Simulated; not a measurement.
# CoAs, PBE: a self-consistent calculation at fixed positions

Program: an electronic-structure code (development build), plane waves with its own PAW datasets. The system is an isolated atom, molecule or cluster in a periodic box.

## Input

Lengths are in Å, energies in eV and positions fractional. Keys for the starting density, mixing and convergence are left out.

```yaml
crystal:
  lattice:
    - [9.165097, 0.0, 0.0]
    - [0.0, 13.048222, 0.0]
    - [0.0, 0.0, 12.57714]
  atoms:
    - { symbol: Co, position: [0.905862, 0.182302, 0.61241] }
    - { symbol: As, position: [0.952192, 0.008179, 0.782701] }
kpoints:
  mp_grid: { grid: [1, 1, 1], shift: [0.0, 0.0, 0.0] }
magnetization:
  spin_polarized: false
scf:
  occupations: { method: fermi_dirac }
  lower_state_search: "off"
hamiltonian:
  pseudopotentials: { kind: paw }
  xc: pbe
basis:
  ecutwfc: 420
```

## Result

- Free energy: -9973.6273 eV per cell, -4986.8137 eV per atom (its zero depends on the PAW datasets)
- Energy extrapolated to zero smearing: -9973.3288 eV per cell
- Valence electrons: 32
- k-points at the start of the run: 1
- Spin: not polarised

Electrons near each atom are the smooth valence density's integral over a sphere (radii in Å: Co 1.39, As 1.40). The spheres may overlap, only waves up to 11 Å⁻¹ are summed, and the values aren't ionic charges.

| Atom | Electrons |
|---|---|
| Co 1 | 15.74 |
| As 2 | 13.45 |

Long-wave Fourier components of the smooth valence density, as its integral over the cell times exp(-iG·r), in electrons:

| h k l | d, Å | Re | Im |
|---|---|---|---|
| 0 1 0 | 13.048 | 21.6 | -15.8 |
| 0 0 1 | 12.577 | -9.58 | 25.1 |
| 1 0 0 | 9.165 | 27.1 | 13.3 |
| 0 1 1 | 9.055 | 8.12 | 29.3 |
| 0 1 -1 | 9.055 | -12.6 | -7.31 |
| 1 1 0 | 7.500 | 27.0 | -4.94 |
| 1 -1 0 | 7.500 | 10.5 | 20.5 |
| 1 0 1 | 7.407 | -17.1 | 15.7 |
| 1 0 -1 | 7.407 | 2.45 | -27.5 |
| 0 2 0 | 6.524 | 3.22 | -13.3 |
| 1 1 1 | 6.441 | -5.35 | 28.4 |
| 1 1 -1 | 6.441 | -9.55 | -14.6 |
| 1 -1 1 | 6.441 | -10.2 | 0.00 |
| 1 -1 -1 | 6.441 | 19.1 | -21.5 |

This state isn't known to be the ground state.
